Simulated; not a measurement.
# Au2As2Na4, PBE: a self-consistent calculation at fixed positions

Program: an electronic-structure code (development build), plane waves with its own PAW datasets. The cell is a known structure type with other elements put in, at an estimated volume. It was generated, and needn't be a real material.

## Input

Lengths are in Å, energies in eV and positions fractional. Keys for the starting density, mixing and convergence are left out.

```yaml
crystal:
  lattice:
    - [4.471445, 3.599848, 0.0]
    - [4.471445, -3.599848, 0.0]
    - [0.0, 0.0, -5.466819]
  atoms:
    - { symbol: Au, position: [0.5, 0.5, 0.0] }
    - { symbol: Au, position: [0.5, 0.5, 0.5] }
    - { symbol: As, position: [0.2405, 0.7595, 0.75] }
    - { symbol: As, position: [0.7595, 0.2405, 0.25] }
    - { symbol: Na, position: [0.6861, 0.9685, 0.75] }
    - { symbol: Na, position: [0.3139, 0.0315, 0.25] }
    - { symbol: Na, position: [0.9685, 0.6861, 0.25] }
    - { symbol: Na, position: [0.0315, 0.3139, 0.75] }
kpoints:
  mp_grid: { grid: [3, 3, 4], shift: [0.0, 0.0, 0.0] }
magnetization:
  spin_polarized: false
scf:
  occupations: { method: methfessel_paxton, width: 0.0133 }
  lower_state_search: "off"
hamiltonian:
  pseudopotentials: { kind: paw }
  xc: pbe
basis:
  ecutwfc: 420
```

## Result

- Free energy: -41959.3520 eV per cell, -5244.9190 eV per atom (its zero depends on the PAW datasets)
- Energy extrapolated to zero smearing: -41959.3520 eV per cell
- Valence electrons: 104
- k-points at the start of the run: 12
- Spin: not polarised

Electrons near each atom are the smooth valence density's integral over a sphere (radii in Å: Au 1.40, As 1.40, Na 1.40). The spheres may overlap, only waves up to 11 Å⁻¹ are summed, and the values aren't ionic charges.

| Atom | Electrons |
|---|---|
| Au 1 | 18.18 |
| Au 2 | 18.18 |
| As 3 | 14.46 |
| As 4 | 14.46 |
| Na 5 | 8.26 |
| Na 6 | 8.26 |
| Na 7 | 8.26 |
| Na 8 | 8.26 |

Long-wave Fourier components of the smooth valence density, as its integral over the cell times exp(-iG·r), in electrons:

| h k l | d, Å | Re | Im |
|---|---|---|---|
| 0 1 0 | 5.608 | -21.8 | 0.00 |
| 1 0 0 | 5.608 | -21.8 | 0.00 |
| 1 1 0 | 4.471 | 37.9 | 0.00 |
| 0 1 1 | 3.915 | -12.9 | 0.00 |
| 0 1 -1 | 3.915 | 12.9 | 0.00 |
| 1 0 1 | 3.915 | 12.9 | 0.00 |
| 1 0 -1 | 3.915 | -12.9 | 0.00 |
| 1 -1 0 | 3.600 | -1.33 | 0.00 |
| 1 -1 1 | 3.007 | -23.4 | 0.00 |
| 1 -1 -1 | 3.007 | 23.4 | 0.00 |
| 0 2 0 | 2.804 | 5.90 | 0.00 |
| 2 0 0 | 2.804 | 5.90 | 0.00 |
| 1 2 0 | 2.754 | -36.4 | 0.00 |
| 2 1 0 | 2.754 | -36.4 | 0.00 |

This state isn't known to be the ground state.
